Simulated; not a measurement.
# C2H4, r2SCAN: a self-consistent calculation at fixed positions

Program: an electronic-structure code (development build), plane waves with its own PAW datasets. The system is an isolated atom, molecule or cluster in a periodic box.

## Input

Lengths are in Å, energies in eV and positions fractional. Keys for the starting density, mixing and convergence are left out.

```yaml
crystal:
  lattice:
    - [9.501834, 0.0, 0.0]
    - [0.0, 10.633469, 0.0]
    - [0.0, 0.0, 10.096693]
  atoms:
    - { symbol: C, position: [0.539258648, 0.565367144, 0.470757381] }
    - { symbol: C, position: [0.467975268, 0.455466744, 0.509785811] }
    - { symbol: H, position: [0.591770987, 0.554516045, 0.384177719] }
    - { symbol: H, position: [0.527101781, 0.635215529, 0.53075739] }
    - { symbol: H, position: [0.408229013, 0.442414736, 0.615822281] }
    - { symbol: H, position: [0.468006872, 0.364784471, 0.456662228] }
kpoints:
  mp_grid: { grid: [1, 1, 1], shift: [0.0, 0.0, 0.0] }
magnetization:
  spin_polarized: false
scf:
  occupations: { method: fermi_dirac, width: 0.0256 }
  lower_state_search: "off"
hamiltonian:
  pseudopotentials: { kind: paw }
  xc: r2scan
basis:
  ecutwfc: 500
```

## Result

- Free energy: -565.9945 eV per cell, -94.3324 eV per atom (its zero depends on the PAW datasets)
- Energy extrapolated to zero smearing: -565.9945 eV per cell
- Valence electrons: 12
- k-points at the start of the run: 1
- Spin: not polarised

Electrons near each atom are the smooth valence density's integral over a sphere (radii in Å: C 1.06, H 0.66). The spheres may overlap, only waves up to 11 Å⁻¹ are summed, and the values aren't ionic charges.

| Atom | Electrons |
|---|---|
| C 1 | 4.64 |
| C 2 | 4.27 |
| H 3 | 0.97 |
| H 4 | 1.04 |
| H 5 | 0.74 |
| H 6 | 0.86 |

Long-wave Fourier components of the smooth valence density, as its integral over the cell times exp(-iG·r), in electrons:

| h k l | d, Å | Re | Im |
|---|---|---|---|
| 0 1 0 | 10.633 | -10.3 | 0.46 |
| 0 0 1 | 10.097 | -10.9 | -0.54 |
| 1 0 0 | 9.502 | -10.8 | 0.13 |
| 0 1 1 | 7.322 | 9.80 | 0.01 |
| 0 1 -1 | 7.322 | 8.88 | -0.88 |
| 1 1 0 | 7.085 | 8.19 | -0.51 |
| 1 -1 0 | 7.085 | 10.4 | 0.33 |
| 1 0 1 | 6.920 | 10.6 | 0.37 |
| 1 0 -1 | 6.920 | 9.16 | -0.62 |
| 1 1 1 | 5.800 | -8.51 | 0.13 |
| 1 1 -1 | 5.800 | -6.45 | 0.83 |
| 1 -1 1 | 5.800 | -9.72 | -0.78 |
| 1 -1 -1 | 5.800 | -9.15 | 0.16 |
| 0 2 0 | 5.317 | 6.34 | -0.67 |

This state isn't known to be the ground state.
